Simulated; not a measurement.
# ClRu2Ge2, PBE: a self-consistent calculation at fixed positions

Program: an electronic-structure code (development build), plane waves with its own PAW datasets. The cell is a known structure type with other elements put in, then strained and with its atoms displaced. It was generated, and needn't be a real material.

## Input

Lengths are in Å, energies in eV and positions fractional. Keys for the starting density, mixing and convergence are left out.

```yaml
crystal:
  lattice:
    - [0.00172, 4.117254, 0.02569]
    - [4.093518, 0.00172, 0.097682]
    - [1.918784, 2.025604, -5.572977]
  atoms:
    - { symbol: Cl, position: [0.991722, 0.996637, 0.023215] }
    - { symbol: Ru, position: [0.72626, 0.190042, 0.500553] }
    - { symbol: Ru, position: [0.181562, 0.738397, 0.51689] }
    - { symbol: Ge, position: [0.37597, 0.350841, 0.332623] }
    - { symbol: Ge, position: [0.668722, 0.644055, 0.698963] }
kpoints:
  mp_grid: { grid: [5, 5, 3], shift: [0.5, 0.0, 0.0] }
magnetization:
  spin_polarized: false
scf:
  occupations: { method: fermi_dirac, width: 0.0191 }
  lower_state_search: "off"
hamiltonian:
  pseudopotentials: { kind: paw }
  xc: pbe
basis:
  ecutwfc: 420
```

## Result

- Free energy: -21422.0491 eV per cell, -4284.4098 eV per atom (its zero depends on the PAW datasets)
- Energy extrapolated to zero smearing: -21422.0451 eV per cell
- Valence electrons: 67
- k-points at the start of the run: 38
- Spin: not polarised

Electrons near each atom are the smooth valence density's integral over a sphere (radii in Å: Cl 1.28, Ru 1.40, Ge 1.40). The spheres may overlap, only waves up to 11 Å⁻¹ are summed, and the values aren't ionic charges.

| Atom | Electrons |
|---|---|
| Cl 1 | 6.06 |
| Ru 2 | 15.77 |
| Ru 3 | 15.78 |
| Ge 4 | 13.86 |
| Ge 5 | 13.92 |

Long-wave Fourier components of the smooth valence density, as its integral over the cell times exp(-iG·r), in electrons:

| h k l | d, Å | Re | Im |
|---|---|---|---|
| 0 0 1 | 5.630 | -31.6 | 1.68 |
| 0 1 0 | 3.903 | -5.01 | 0.69 |
| 1 0 0 | 3.882 | -5.20 | 3.03 |
| 1 0 1 | 3.852 | -7.41 | 1.53 |
| 0 1 1 | 3.788 | -10.3 | -0.50 |
| 1 1 1 | 2.902 | 4.68 | -12.8 |
| 1 -1 0 | 2.901 | 3.91 | -4.07 |
| 0 1 -1 | 2.832 | 19.5 | 2.09 |
| 0 0 2 | 2.815 | 9.03 | -0.48 |
| 1 0 -1 | 2.791 | 17.9 | -1.33 |
| 1 0 2 | 2.757 | 21.0 | -6.76 |
| 0 1 2 | 2.703 | 25.2 | -3.62 |
| 1 1 0 | 2.625 | 12.6 | 9.22 |
| 1 -1 1 | 2.605 | 11.9 | 1.76 |

This state isn't known to be the ground state.
